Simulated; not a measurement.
# LiP, PBE: a self-consistent calculation at fixed positions

Program: an electronic-structure code (development build), plane waves with its own PAW datasets. The system is an isolated atom, molecule or cluster in a periodic box.

## Input

Lengths are in Å, energies in eV and positions fractional. Keys for the starting density, mixing and convergence are left out.

```yaml
crystal:
  lattice:
    - [7.026034, 0.0, 0.0]
    - [0.0, 8.266514, 0.0]
    - [0.0, 0.0, 7.173019]
  atoms:
    - { symbol: Li, position: [0.062104, 0.775897, 0.012929] }
    - { symbol: P, position: [0.817622, 0.779715, 0.197173] }
kpoints:
  mp_grid: { grid: [1, 1, 1], shift: [0.0, 0.0, 0.0] }
magnetization:
  spin_polarized: false
scf:
  occupations: { method: fermi_dirac }
  lower_state_search: "off"
hamiltonian:
  pseudopotentials: { kind: paw }
  xc: pbe
basis:
  ecutwfc: 420
```

## Result

- Free energy: -956.4592 eV per cell, -478.2296 eV per atom (its zero depends on the PAW datasets)
- Energy extrapolated to zero smearing: -956.2935 eV per cell
- Valence electrons: 8
- k-points at the start of the run: 1
- Spin: not polarised

Electrons near each atom are the smooth valence density's integral over a sphere (radii in Å: Li 1.40, P 1.39). The spheres may overlap, only waves up to 11 Å⁻¹ are summed, and the values aren't ionic charges.

| Atom | Electrons |
|---|---|
| Li 1 | 2.63 |
| P 2 | 4.01 |

Long-wave Fourier components of the smooth valence density, as its integral over the cell times exp(-iG·r), in electrons:

| h k l | d, Å | Re | Im |
|---|---|---|---|
| 0 1 0 | 8.267 | 1.25 | 6.93 |
| 0 0 1 | 7.173 | 3.76 | -4.52 |
| 1 0 0 | 7.026 | 4.01 | 3.28 |
| 0 1 1 | 5.418 | 4.41 | 2.68 |
| 0 1 -1 | 5.418 | -3.23 | 4.11 |
| 1 1 0 | 5.354 | -2.05 | 4.11 |
| 1 -1 0 | 5.354 | 3.30 | -3.07 |
| 1 0 1 | 5.019 | 5.57 | -1.28 |
| 1 0 -1 | 5.019 | -0.36 | 2.04 |
| 1 1 1 | 4.290 | 2.07 | 4.71 |
| 1 1 -1 | 4.290 | -1.71 | 0.22 |
| 1 -1 1 | 4.290 | -0.31 | -5.11 |
| 1 -1 -1 | 4.290 | 1.58 | 0.41 |
| 0 2 0 | 4.133 | -4.73 | 1.75 |

This state isn't known to be the ground state.
